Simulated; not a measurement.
# Si2Cu2Er2, r2SCAN +U: a self-consistent calculation at fixed positions

Program: an electronic-structure code (development build), plane waves with its own PAW datasets. The cell is strained, with displaced atoms. It was generated, and needn't be a real material.

## Input

Lengths are in Å, energies in eV and positions fractional. Keys for the starting density, mixing and convergence are left out.

```yaml
crystal:
  lattice:
    - [4.125661, -0.009224, 0.004833]
    - [-2.070819, 3.566402, -0.007142]
    - [0.008544, -0.009645, 7.297078]
  atoms:
    - { symbol: Si, position: [0.325181, 0.660502, 0.741287] }
    - { symbol: Si, position: [0.650361, 0.323228, 0.261752] }
    - { symbol: Cu, position: [0.308129, 0.648865, 0.261324], spin: 1.0 }
    - { symbol: Cu, position: [0.707988, 0.36873, 0.740706], spin: 1.0 }
    - { symbol: Er, position: [0.002747, 0.012892, 0.004635], spin: 3.0 }
    - { symbol: Er, position: [0.026303, 0.004421, 0.495375], spin: 3.0 }
kpoints:
  mp_grid: { grid: [5, 5, 3], shift: [0.0, 0.0, 0.5] }
magnetization:
  spin_polarized: true
scf:
  occupations: { method: gaussian, width: 0.0161 }
hamiltonian:
  pseudopotentials: { kind: paw }
  xc: r2scan
  hubbard:
    projectors: all-electron-ortho-atomic
    sites:
      - { species: Cu, l: d, u_eff: 3.41 }
      - { species: Er, l: f, u_eff: 3.93 }
basis:
  ecutwfc: 500
```

## Result

- Free energy: -38742.6140 eV per cell, -6457.1023 eV per atom (its zero depends on the PAW datasets)
- Energy extrapolated to zero smearing: -38742.6140 eV per cell
- Valence electrons: 90
- k-points at the start of the run: 38
- Spin: collinear
- Total spin moment of the cell: about 6.2 μB

Electrons near each atom are the smooth valence density's integral over a sphere (radii in Å: Si 1.40, Cu 1.40, Er 1.40). The spheres may overlap, only waves up to 11 Å⁻¹ are summed, and the values aren't ionic charges. The spin moments are the program's own, from other spheres that don't overlap.

| Atom | Electrons | Spin moment, μB |
|---|---|---|
| Si 1 | 3.60 | -0.02 |
| Si 2 | 3.58 | -0.03 |
| Cu 3 | 18.91 | 0.01 |
| Cu 4 | 18.90 | 0.01 |
| Er 5 | 19.78 | 3.05 |
| Er 6 | 19.86 | 3.04 |

Long-wave Fourier components of the smooth valence density, as its integral over the cell times exp(-iG·r), in electrons:

| h k l | d, Å | Re | Im |
|---|---|---|---|
| 0 0 1 | 7.297 | -2.79 | -1.14 |
| 0 0 2 | 3.648 | -2.70 | 0.47 |
| 1 -1 0 | 3.577 | 13.1 | -1.31 |
| 1 0 0 | 3.563 | 20.1 | -2.56 |
| 0 1 0 | 3.562 | 10.1 | -0.72 |
| 1 -1 1 | 3.216 | 24.2 | 2.06 |
| 1 -1 -1 | 3.208 | -21.8 | 3.70 |
| 0 1 -1 | 3.204 | -19.5 | 1.31 |
| 1 0 1 | 3.203 | -25.4 | 3.12 |
| 1 0 -1 | 3.201 | 27.2 | 1.56 |
| 0 1 1 | 3.197 | 21.9 | -3.27 |
| 1 -1 2 | 2.558 | 37.5 | -1.01 |
| 0 1 -2 | 2.552 | 45.5 | -2.17 |
| 1 0 2 | 2.550 | 37.3 | -3.03 |

This state isn't known to be the ground state. An open f shell has many self-consistent states, and a run often ends in a higher one.
